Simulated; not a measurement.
# Sn2Pt2P2, r2SCAN: a self-consistent calculation at fixed positions

Program: an electronic-structure code (development build), plane waves with its own PAW datasets. The cell is a known structure type with other elements put in, at an estimated volume. It was generated, and needn't be a real material.

## Input

Lengths are in Å, energies in eV and positions fractional. Keys for the starting density, mixing and convergence are left out.

```yaml
crystal:
  lattice:
    - [4.719988, 0.0, 0.0]
    - [-2.359994, 4.087631, 0.0]
    - [0.0, 0.0, 6.081019]
  atoms:
    - { symbol: Sn, position: [0.3333, 0.6667, 0.75] }
    - { symbol: Sn, position: [0.6666, 0.3333, 0.25] }
    - { symbol: Pt, position: [0.3333, 0.6667, 0.25] }
    - { symbol: Pt, position: [0.6666, 0.3333, 0.75] }
    - { symbol: P, position: [0.0, 0.0, 0.0] }
    - { symbol: P, position: [0.0, 0.0, 0.5] }
kpoints:
  mp_grid: { grid: [5, 5, 3], shift: [0.0, 0.0, 0.0] }
magnetization:
  spin_polarized: false
scf:
  occupations: { method: fermi_dirac }
  lower_state_search: "off"
hamiltonian:
  pseudopotentials: { kind: paw }
  xc: r2scan
basis:
  ecutwfc: 500
```

## Result

- Free energy: -38667.0639 eV per cell, -6444.5106 eV per atom (its zero depends on the PAW datasets)
- Energy extrapolated to zero smearing: -38667.0062 eV per cell
- Valence electrons: 74
- k-points at the start of the run: 18
- Spin: not polarised

Electrons near each atom are the smooth valence density's integral over a sphere (radii in Å: Sn 1.40, Pt 1.40, P 1.39). The spheres may overlap, only waves up to 11 Å⁻¹ are summed, and the values aren't ionic charges.

| Atom | Electrons |
|---|---|
| Sn 1 | 12.20 |
| Sn 2 | 12.20 |
| Pt 3 | 16.95 |
| Pt 4 | 16.95 |
| P 5 | 4.05 |
| P 6 | 4.05 |

Long-wave Fourier components of the smooth valence density, as its integral over the cell times exp(-iG·r), in electrons:

| h k l | d, Å | Re | Im |
|---|---|---|---|
| 0 1 0 | 4.088 | -18.1 | 0.00 |
| 1 0 0 | 4.088 | -18.1 | -0.01 |
| 1 -1 0 | 4.088 | -18.1 | -0.01 |
| 0 1 1 | 3.392 | 5.45 | 0.00 |
| 0 1 -1 | 3.392 | -5.45 | 0.00 |
| 1 0 1 | 3.392 | -5.45 | 0.00 |
| 1 0 -1 | 3.392 | 5.45 | 0.00 |
| 1 -1 1 | 3.392 | 5.45 | 0.00 |
| 1 -1 -1 | 3.392 | -5.45 | 0.00 |
| 0 0 2 | 3.041 | -35.0 | 0.00 |
| 0 1 2 | 2.440 | 17.1 | 0.00 |
| 0 1 -2 | 2.440 | 17.1 | 0.00 |
| 1 0 2 | 2.440 | 17.1 | 0.00 |
| 1 0 -2 | 2.440 | 17.1 | 0.00 |

This state isn't known to be the ground state.
